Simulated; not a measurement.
# ClLuO4Mo2, PBE: a self-consistent calculation at fixed positions

Program: an electronic-structure code (development build), plane waves with its own PAW datasets. The cell is a known structure type with other elements put in, at an estimated volume. It was generated, and needn't be a real material.

## Input

Lengths are in Å, energies in eV and positions fractional. Keys for the starting density, mixing and convergence are left out.

```yaml
crystal:
  lattice:
    - [3.445597, 0.0, 0.0]
    - [0.0, 3.445597, 0.0]
    - [0.0, 0.0, 7.981326]
  atoms:
    - { symbol: Cl, position: [0.0, 0.0, 0.5] }
    - { symbol: Lu, position: [0.0, 0.0, 0.0] }
    - { symbol: O, position: [0.5, 0.0, 0.848] }
    - { symbol: O, position: [0.0, 0.5, 0.848] }
    - { symbol: O, position: [0.5, 0.0, 0.152] }
    - { symbol: O, position: [0.0, 0.5, 0.152] }
    - { symbol: Mo, position: [0.5, 0.5, 0.7193] }
    - { symbol: Mo, position: [0.5, 0.5, 0.2807] }
kpoints:
  mp_grid: { grid: [5, 5, 3], shift: [0.0, 0.0, 0.5] }
magnetization:
  spin_polarized: false
scf:
  occupations: { method: fermi_dirac, width: 0.0139 }
  lower_state_search: "off"
hamiltonian:
  pseudopotentials: { kind: paw }
  xc: pbe
basis:
  ecutwfc: 420
```

## Result

- Free energy: -27994.5717 eV per cell, -3499.3215 eV per atom (its zero depends on the PAW datasets)
- Energy extrapolated to zero smearing: -27994.5698 eV per cell
- Valence electrons: 84
- k-points at the start of the run: 12
- Spin: not polarised

Electrons near each atom are the smooth valence density's integral over a sphere (radii in Å: Cl 1.28, Lu 1.40, O 0.95, Mo 1.40). The spheres may overlap, only waves up to 11 Å⁻¹ are summed, and the values aren't ionic charges.

| Atom | Electrons |
|---|---|
| Cl 1 | 6.19 |
| Lu 2 | 23.93 |
| O 3 | 5.89 |
| O 4 | 5.89 |
| O 5 | 5.89 |
| O 6 | 5.89 |
| Mo 7 | 12.97 |
| Mo 8 | 12.97 |

Long-wave Fourier components of the smooth valence density, as its integral over the cell times exp(-iG·r), in electrons:

| h k l | d, Å | Re | Im |
|---|---|---|---|
| 0 0 1 | 7.981 | 25.6 | 0.00 |
| 0 0 2 | 3.991 | -0.17 | 0.00 |
| 0 1 0 | 3.446 | 5.34 | 0.00 |
| 1 0 0 | 3.446 | 5.34 | 0.00 |
| 0 1 1 | 3.163 | 17.3 | 0.00 |
| 0 1 -1 | 3.163 | 17.3 | 0.00 |
| 1 0 1 | 3.163 | 17.3 | 0.00 |
| 1 0 -1 | 3.163 | 17.3 | 0.00 |
| 0 0 3 | 2.660 | 4.33 | 0.00 |
| 0 1 2 | 2.608 | 30.7 | 0.00 |
| 0 1 -2 | 2.608 | 30.7 | 0.00 |
| 1 0 2 | 2.608 | 30.7 | 0.00 |
| 1 0 -2 | 2.608 | 30.7 | 0.00 |
| 1 1 0 | 2.436 | 14.3 | 0.00 |

This state isn't known to be the ground state.
